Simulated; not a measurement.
# DyPt3, PBE: a self-consistent calculation at fixed positions

Program: an electronic-structure code (development build), plane waves with its own PAW datasets. The cell is a known structure type with other elements put in, then strained and with its atoms displaced. It was generated, and needn't be a real material.

## Input

Lengths are in Å, energies in eV and positions fractional. Keys for the starting density, mixing and convergence are left out.

```yaml
crystal:
  lattice:
    - [4.056101, -0.022016, -0.002272]
    - [-0.022016, 4.193304, -0.041621]
    - [-0.002272, -0.041621, 4.20354]
  atoms:
    - { symbol: Dy, position: [0.025228, 0.002922, 0.011835] }
    - { symbol: Pt, position: [0.029345, 0.443866, 0.545725] }
    - { symbol: Pt, position: [0.48672, 0.015652, 0.487426] }
    - { symbol: Pt, position: [0.526036, 0.459838, 0.992684] }
kpoints:
  mp_grid: { grid: [5, 4, 4], shift: [0.0, 0.0, 0.5] }
magnetization:
  spin_polarized: false
scf:
  occupations: { method: fermi_dirac }
  lower_state_search: "off"
hamiltonian:
  pseudopotentials: { kind: paw }
  xc: pbe
basis:
  ecutwfc: 420
```

## Result

- Free energy: -48173.4115 eV per cell, -12043.3529 eV per atom (its zero depends on the PAW datasets)
- Energy extrapolated to zero smearing: -48172.9846 eV per cell
- Valence electrons: 74
- k-points at the start of the run: 40
- Spin: not polarised

Electrons near each atom are the smooth valence density's integral over a sphere (radii in Å: Dy 1.40, Pt 1.40). The spheres may overlap, only waves up to 11 Å⁻¹ are summed, and the values aren't ionic charges.

| Atom | Electrons |
|---|---|
| Dy 1 | 18.15 |
| Pt 2 | 17.01 |
| Pt 3 | 17.01 |
| Pt 4 | 16.98 |

Long-wave Fourier components of the smooth valence density, as the integral over the cell of the density times exp(-iG·r), in electrons:

| h k l | d, Å | Re | Im |
|---|---|---|---|
| 0 0 1 | 4.203 | 2.19 | 2.30 |
| 0 1 0 | 4.192 | 2.85 | -9.84 |
| 1 0 0 | 4.056 | 1.44 | -3.81 |
| 0 1 -1 | 2.998 | 0.01 | 6.86 |
| 0 1 1 | 2.939 | 2.20 | -3.42 |
| 1 -1 0 | 2.931 | 2.45 | -2.50 |
| 1 0 -1 | 2.920 | 2.05 | 0.10 |
| 1 0 1 | 2.917 | 2.56 | 4.92 |
| 1 1 0 | 2.900 | 1.74 | -2.90 |
| 1 -1 1 | 2.419 | 32.2 | -9.38 |
| 1 1 -1 | 2.403 | 34.8 | 2.23 |
| 1 -1 -1 | 2.389 | 34.4 | -5.64 |
| 1 1 1 | 2.371 | 34.7 | -1.89 |
| 0 0 2 | 2.102 | 28.5 | -3.37 |

This state isn't known to be the ground state. Spin polarisation was switched off, and a magnetic state may lie much lower.
